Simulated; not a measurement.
# Ce2Te6, a composed functional: a self-consistent calculation at fixed positions

Program: an electronic-structure code (development build), plane waves with its own PAW datasets. The cell is a crystal's, with a point defect. It was generated, and needn't be a real material.

## Input

Lengths are in Å, energies in eV and positions fractional. Keys for the starting density, mixing and convergence are left out.

```yaml
crystal:
  lattice:
    - [4.244007, -0.173494, -0.002986]
    - [2.637205, -12.572883, -0.031973]
    - [0.002994, -0.010292, -4.262709]
  atoms:
    - { symbol: Ce, position: [0.017494, 0.870072, 0.289652] }
    - { symbol: Te, position: [0.854271, 0.139897, 0.750292] }
    - { symbol: Ce, position: [0.253212, 0.662851, 0.704042] }
    - { symbol: Te, position: [0.749905, 0.339065, 0.303032] }
    - { symbol: Te, position: [0.453568, 0.118, 0.200687] }
    - { symbol: Te, position: [0.43238, 0.874902, 0.754698] }
    - { symbol: Te, position: [0.186692, 0.424987, 0.797115] }
    - { symbol: Te, position: [0.587583, 0.568719, 0.197842] }
kpoints:
  mp_grid: { grid: [5, 2, 4], shift: [0.0, 0.0, 0.5] }
magnetization:
  spin_polarized: false
scf:
  occupations: { method: fermi_dirac, width: 0.0129 }
  lower_state_search: "off"
hamiltonian:
  pseudopotentials: { kind: paw }
  xc: { exchange: rpbe, correlation: lyp }
basis:
  ecutwfc: 420
```

## Result

- Free energy: -55065.0865 eV per cell, -6883.1358 eV per atom (its zero depends on the PAW datasets)
- Energy extrapolated to zero smearing: -55065.0819 eV per cell
- Valence electrons: 120
- k-points at the start of the run: 20
- Spin: not polarised

Electrons near each atom are the smooth valence density's integral over a sphere (radii in Å: Ce 1.40, Te 1.40). The spheres may overlap, only waves up to 11 Å⁻¹ are summed, and the values aren't ionic charges.

| Atom | Electrons |
|---|---|
| Ce 1 | 9.55 |
| Te 2 | 14.17 |
| Ce 3 | 9.67 |
| Te 4 | 14.05 |
| Te 5 | 14.18 |
| Te 6 | 14.46 |
| Te 7 | 14.10 |
| Te 8 | 14.42 |

Long-wave Fourier components of the smooth valence density, as its integral over the cell times exp(-iG·r), in electrons:

| h k l | d, Å | Re | Im |
|---|---|---|---|
| 0 1 0 | 12.455 | -2.00 | -7.17 |
| 0 2 0 | 6.227 | 4.85 | 0.68 |
| 0 0 1 | 4.263 | 3.58 | 1.39 |
| 1 1 0 | 4.231 | 16.3 | -5.97 |
| 0 3 0 | 4.152 | -17.6 | -3.18 |
| 1 0 0 | 4.118 | -13.7 | 0.14 |
| 0 1 1 | 4.039 | -8.88 | 3.66 |
| 0 1 -1 | 4.027 | 5.47 | -7.33 |
| 1 2 0 | 3.903 | 1.72 | 5.23 |
| 1 -1 0 | 3.652 | -17.4 | 7.54 |
| 0 2 1 | 3.525 | -0.10 | -7.39 |
| 0 2 -1 | 3.510 | 13.4 | -4.94 |
| 1 3 0 | 3.365 | -3.59 | -7.92 |
| 0 4 0 | 3.114 | -46.5 | -3.06 |

This state isn't known to be the ground state.
